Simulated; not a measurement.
# F6Cs2Pt, r2SCAN: a self-consistent calculation at fixed positions

Program: an electronic-structure code (development build), plane waves with its own PAW datasets. The cell is a known structure type with other elements put in, at an estimated volume. It was generated, and needn't be a real material.

## Input

Lengths are in Å, energies in eV and positions fractional. Keys for the starting density, mixing and convergence are left out.

```yaml
crystal:
  lattice:
    - [0.0, 4.462821, 4.462821]
    - [4.462821, 0.0, 4.462821]
    - [4.462821, 4.462821, 0.0]
  atoms:
    - { symbol: F, position: [0.7647, 0.2353, 0.2353] }
    - { symbol: F, position: [0.2353, 0.7647, 0.2353] }
    - { symbol: F, position: [0.2353, 0.7647, 0.7647] }
    - { symbol: F, position: [0.7647, 0.2353, 0.7647] }
    - { symbol: F, position: [0.2353, 0.2353, 0.7647] }
    - { symbol: F, position: [0.7647, 0.7647, 0.2353] }
    - { symbol: Cs, position: [0.25, 0.25, 0.25] }
    - { symbol: Cs, position: [0.75, 0.75, 0.75] }
    - { symbol: Pt, position: [0.0, 0.0, 0.0] }
kpoints:
  mp_grid: { grid: [4, 4, 4], shift: [0.0, 0.0, 0.0] }
magnetization:
  spin_polarized: false
scf:
  occupations: { method: fermi_dirac }
  lower_state_search: "off"
hamiltonian:
  pseudopotentials: { kind: paw }
  xc: r2scan
basis:
  ecutwfc: 500
```

## Result

- Free energy: -28770.1358 eV per cell, -3196.6818 eV per atom (its zero depends on the PAW datasets)
- Energy extrapolated to zero smearing: -28770.1358 eV per cell
- Valence electrons: 78
- k-points at the start of the run: 8
- Spin: not polarised

Electrons near each atom are the smooth valence density's integral over a sphere (radii in Å: F 0.96, Cs 1.40, Pt 1.40). The spheres may overlap, only waves up to 11 Å⁻¹ are summed, and the values aren't ionic charges.

| Atom | Electrons |
|---|---|
| F 1 | 6.64 |
| F 2 | 6.64 |
| F 3 | 6.64 |
| F 4 | 6.64 |
| F 5 | 6.64 |
| F 6 | 6.64 |
| Cs 7 | 6.69 |
| Cs 8 | 6.69 |
| Pt 9 | 16.67 |

Long-wave Fourier components of the smooth valence density, as the integral over the cell of the density times exp(-iG·r), in electrons:

| h k l | d, Å | Re | Im |
|---|---|---|---|
| 0 0 1 | 5.153 | 18.1 | 0.00 |
| 0 1 0 | 5.153 | 18.1 | 0.00 |
| 1 0 0 | 5.153 | 18.1 | 0.00 |
| 1 1 1 | 5.153 | 18.1 | 0.00 |
| 0 1 1 | 4.463 | 16.1 | 0.00 |
| 1 0 1 | 4.463 | 16.1 | 0.00 |
| 1 1 0 | 4.463 | 16.1 | 0.00 |
| 1 2 1 | 3.156 | 6.76 | 0.00 |
| 2 1 1 | 3.156 | 6.76 | 0.00 |
| 0 1 -1 | 3.156 | 6.76 | 0.00 |
| 1 0 -1 | 3.156 | 6.76 | 0.00 |
| 1 1 2 | 3.156 | 6.76 | 0.00 |
| 1 -1 0 | 3.156 | 6.76 | 0.00 |
| 0 1 2 | 2.691 | 8.62 | 0.00 |

This state isn't known to be the ground state.
